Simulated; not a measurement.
# Rh2Fe2Ga2H2Sr, r2SCAN: a self-consistent calculation at fixed positions

Program: an electronic-structure code (development build), plane waves with its own PAW datasets. The cell is a stack of two films. It was generated, and needn't be a real material.

## Input

Lengths are in Å, energies in eV and positions fractional. Keys for the starting density, mixing and convergence are left out.

```yaml
crystal:
  lattice:
    - [3.950346, 0.002022, -0.07133]
    - [0.001942, 3.655985, -0.07705]
    - [-0.188644, -0.212206, 10.28505]
  atoms:
    - { symbol: Rh, position: [0.378753, 0.648337, 0.045521] }
    - { symbol: Rh, position: [0.365884, 0.657939, 0.234672] }
    - { symbol: Fe, position: [0.875802, 0.152217, 0.135894] }
    - { symbol: Fe, position: [0.867404, 0.1276, 0.32019] }
    - { symbol: Ga, position: [0.037948, 0.283639, 0.868091] }
    - { symbol: Ga, position: [0.118651, 0.270027, 0.506592] }
    - { symbol: H, position: [0.67282, 0.291252, 0.867659] }
    - { symbol: H, position: [0.459186, 0.310903, 0.502181] }
    - { symbol: Sr, position: [0.579123, 0.792593, 0.689951] }
kpoints:
  mp_grid: { grid: [5, 5, 2], shift: [0.5, 0.5, 0.0] }
magnetization:
  spin_polarized: false
scf:
  occupations: { method: fermi_dirac }
  lower_state_search: "off"
hamiltonian:
  pseudopotentials: { kind: paw }
  xc: r2scan
total_charge: 1
basis:
  ecutwfc: 500
```

## Result

- Free energy: -32970.4037 eV per cell, -3663.3782 eV per atom (its zero depends on the PAW datasets)
- Energy extrapolated to zero smearing: -32970.2075 eV per cell
- Valence electrons: 103
- k-points at the start of the run: 26
- Spin: not polarised

Electrons near each atom are the smooth valence density's integral over a sphere (radii in Å: Rh 1.40, Fe 1.40, Ga 1.40, H 0.66, Sr 1.40). The spheres may overlap, only waves up to 11 Å⁻¹ are summed, and the values aren't ionic charges.

| Atom | Electrons |
|---|---|
| Rh 1 | 16.81 |
| Rh 2 | 16.78 |
| Fe 3 | 15.90 |
| Fe 4 | 16.12 |
| Ga 5 | 12.18 |
| Ga 6 | 12.45 |
| H 7 | 0.74 |
| H 8 | 0.79 |
| Sr 9 | 8.03 |

Long-wave Fourier components of the smooth valence density, as its integral over the cell times exp(-iG·r), in electrons:

| h k l | d, Å | Re | Im |
|---|---|---|---|
| 0 0 1 | 10.273 | 13.0 | -27.5 |
| 0 0 2 | 5.137 | -7.15 | -7.41 |
| 1 0 0 | 3.948 | 11.5 | -5.77 |
| 1 0 -1 | 3.731 | -8.22 | -1.24 |
| 0 1 0 | 3.654 | -0.36 | -15.1 |
| 1 0 1 | 3.642 | -2.87 | -3.55 |
| 0 1 -1 | 3.489 | -7.21 | 13.9 |
| 0 0 3 | 3.424 | -8.01 | 4.04 |
| 0 1 1 | 3.398 | -6.63 | 3.75 |
| 1 0 -2 | 3.187 | 4.48 | -28.0 |
| 1 0 2 | 3.077 | 1.10 | 1.68 |
| 0 1 -2 | 3.038 | -23.2 | -8.54 |
| 0 1 2 | 2.920 | 7.34 | -5.52 |
| 1 -1 0 | 2.682 | -0.03 | 58.1 |

This state isn't known to be the ground state.
